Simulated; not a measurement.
# Mg4Al4H4Ca4, a composed functional: a self-consistent calculation at fixed positions

Program: an electronic-structure code (development build), plane waves with its own PAW datasets. The cell is a known structure type with other elements put in, then strained and with its atoms displaced. It was generated, and needn't be a real material.

## Input

Lengths are in Å, energies in eV and positions fractional. Keys for the starting density, mixing and convergence are left out.

```yaml
crystal:
  lattice:
    - [11.829727, 0.294255, -0.252154]
    - [0.089245, 3.543848, -0.001607]
    - [-0.116395, -0.002446, 5.49174]
  atoms:
    - { symbol: Mg, position: [0.132077, 0.745822, 0.506977] }
    - { symbol: Mg, position: [0.366738, 0.254293, 0.007341] }
    - { symbol: Mg, position: [0.633322, 0.752134, 0.987338] }
    - { symbol: Mg, position: [0.866828, 0.246519, 0.485049] }
    - { symbol: Al, position: [0.451753, 0.750852, 0.782582] }
    - { symbol: Al, position: [0.047072, 0.247429, 0.284646] }
    - { symbol: Al, position: [0.950438, 0.749875, 0.721491] }
    - { symbol: Al, position: [0.549701, 0.245501, 0.217328] }
    - { symbol: H, position: [0.924994, 0.747997, 0.913313] }
    - { symbol: H, position: [0.575705, 0.243604, 0.413003] }
    - { symbol: H, position: [0.421775, 0.749149, 0.586529] }
    - { symbol: H, position: [0.075723, 0.24979, 0.088645] }
    - { symbol: Ca, position: [0.206782, 0.248989, 0.745631] }
    - { symbol: Ca, position: [0.295825, 0.752013, 0.251098] }
    - { symbol: Ca, position: [0.705497, 0.245442, 0.753655] }
    - { symbol: Ca, position: [0.796071, 0.750597, 0.250994] }
kpoints:
  mp_grid: { grid: [2, 5, 4], shift: [0.0, 0.0, 0.0] }
magnetization:
  spin_polarized: false
scf:
  occupations: { method: gaussian, width: 0.2312 }
  lower_state_search: "off"
hamiltonian:
  pseudopotentials: { kind: paw }
  xc: { exchange: r2scan, correlation: pbesol }
basis:
  ecutwfc: 500
```

## Result

- Free energy: -17212.7696 eV per cell, -1075.7981 eV per atom (its zero depends on the PAW datasets)
- Energy extrapolated to zero smearing: -17212.6872 eV per cell
- Valence electrons: 96
- k-points at the start of the run: 22
- Spin: not polarised

Electrons near each atom are the smooth valence density's integral over a sphere (radii in Å: Mg 1.40, Al 1.40, H 0.66, Ca 1.40). The spheres may overlap, only waves up to 11 Å⁻¹ are summed, and the values aren't ionic charges.

| Atom | Electrons |
|---|---|
| Mg 1 | 9.82 |
| Mg 2 | 9.82 |
| Mg 3 | 9.83 |
| Mg 4 | 9.83 |
| Al 5 | 2.94 |
| Al 6 | 2.94 |
| Al 7 | 2.93 |
| Al 8 | 2.94 |
| H 9 | 0.93 |
| H 10 | 0.93 |
| H 11 | 0.93 |
| H 12 | 0.91 |
| Ca 13 | 8.88 |
| Ca 14 | 8.83 |
| Ca 15 | 8.84 |
| Ca 16 | 8.89 |

Long-wave Fourier components of the smooth valence density, as its integral over the cell times exp(-iG·r), in electrons:

| h k l | d, Å | Re | Im |
|---|---|---|---|
| 1 0 0 | 11.811 | 0.01 | 0.07 |
| 2 0 0 | 5.905 | -22.6 | 0.39 |
| 0 0 1 | 5.488 | -0.13 | -0.15 |
| 1 0 -1 | 5.060 | -21.9 | 0.95 |
| 1 0 1 | 4.898 | -21.5 | -0.18 |
| 2 0 -1 | 4.108 | -12.9 | 0.23 |
| 2 0 1 | 3.938 | 12.6 | -0.17 |
| 3 0 0 | 3.937 | 0.28 | 0.05 |
| 0 1 0 | 3.541 | 0.27 | 0.00 |
| 1 1 0 | 3.439 | -0.10 | 0.68 |
| 1 -1 0 | 3.346 | -0.01 | 0.49 |
| 3 0 -1 | 3.265 | 24.4 | -0.65 |
| 3 0 1 | 3.136 | 24.0 | 0.51 |
| 2 1 0 | 3.106 | 12.0 | 0.17 |

This state isn't known to be the ground state.
